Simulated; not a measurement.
# Sb2Te3PClBa2, a composed functional: a self-consistent calculation at fixed positions

Program: an electronic-structure code (development build), plane waves with its own PAW datasets. The cell is a stack of two films. It was generated, and needn't be a real material.

## Input

Lengths are in Å, energies in eV and positions fractional. Keys for the starting density, mixing and convergence are left out.

```yaml
crystal:
  lattice:
    - [4.504343, 0.023258, 0.068025]
    - [2.232027, -3.864966, 0.03387]
    - [0.283992, 0.000687, 18.298173]
  atoms:
    - { symbol: Sb, position: [0.841189, 0.590386, 0.346906] }
    - { symbol: Sb, position: [0.83602, 0.658911, 0.053323] }
    - { symbol: Te, position: [0.209296, 0.946775, 0.270146] }
    - { symbol: Te, position: [0.541155, 0.278772, 0.134318] }
    - { symbol: Te, position: [0.542734, 0.290062, 0.445202] }
    - { symbol: P, position: [0.577572, 0.214988, 0.591613] }
    - { symbol: Cl, position: [0.840745, 0.513317, 0.815076] }
    - { symbol: Ba, position: [0.225064, 0.856717, 0.706065] }
    - { symbol: Ba, position: [0.496628, 0.204136, 0.923559] }
kpoints:
  mp_grid: { grid: [5, 5, 1], shift: [0.0, 0.5, 0.5] }
magnetization:
  spin_polarized: false
scf:
  occupations: { method: methfessel_paxton, width: 0.1396 }
  lower_state_search: "off"
hamiltonian:
  pseudopotentials: { kind: paw }
  xc:
    exchange: { pbe: { weight: 1.0, kappa: 1.191, mu: 0.1364 } }
    correlation: lyp
basis:
  ecutwfc: 420
```

## Result

- Free energy: -47058.5213 eV per cell, -5228.7246 eV per atom (its zero depends on the PAW datasets)
- Energy extrapolated to zero smearing: -47058.5164 eV per cell
- Valence electrons: 110
- k-points at the start of the run: 13
- Spin: not polarised

Electrons near each atom are the smooth valence density's integral over a sphere (radii in Å: Sb 1.40, Te 1.40, P 1.39, Cl 1.28, Ba 1.40). The spheres may overlap, only waves up to 11 Å⁻¹ are summed, and the values aren't ionic charges.

| Atom | Electrons |
|---|---|
| Sb 1 | 13.01 |
| Sb 2 | 13.10 |
| Te 3 | 14.10 |
| Te 4 | 14.01 |
| Te 5 | 14.00 |
| P 6 | 4.13 |
| Cl 7 | 6.23 |
| Ba 8 | 7.36 |
| Ba 9 | 7.39 |

Long-wave Fourier components of the smooth valence density, as its integral over the cell times exp(-iG·r), in electrons:

| h k l | d, Å | Re | Im |
|---|---|---|---|
| 0 0 1 | 18.292 | 3.65 | -27.0 |
| 0 0 2 | 9.146 | -3.34 | 5.79 |
| 0 0 3 | 6.097 | 7.59 | -16.6 |
| 0 0 4 | 4.573 | -6.88 | -6.54 |
| 1 0 0 | 3.911 | -11.8 | 13.1 |
| 0 1 0 | 3.876 | -8.36 | -6.68 |
| 1 1 0 | 3.876 | -2.82 | 7.02 |
| 1 0 1 | 3.846 | 5.81 | 7.67 |
| 1 1 1 | 3.812 | -11.4 | 3.02 |
| 1 0 -1 | 3.804 | -0.13 | 3.77 |
| 0 1 1 | 3.792 | -3.45 | 5.31 |
| 0 1 -1 | 3.792 | -1.14 | 4.11 |
| 1 1 -1 | 3.772 | -11.5 | 1.27 |
| 0 0 5 | 3.658 | -13.3 | -7.47 |

This state isn't known to be the ground state.
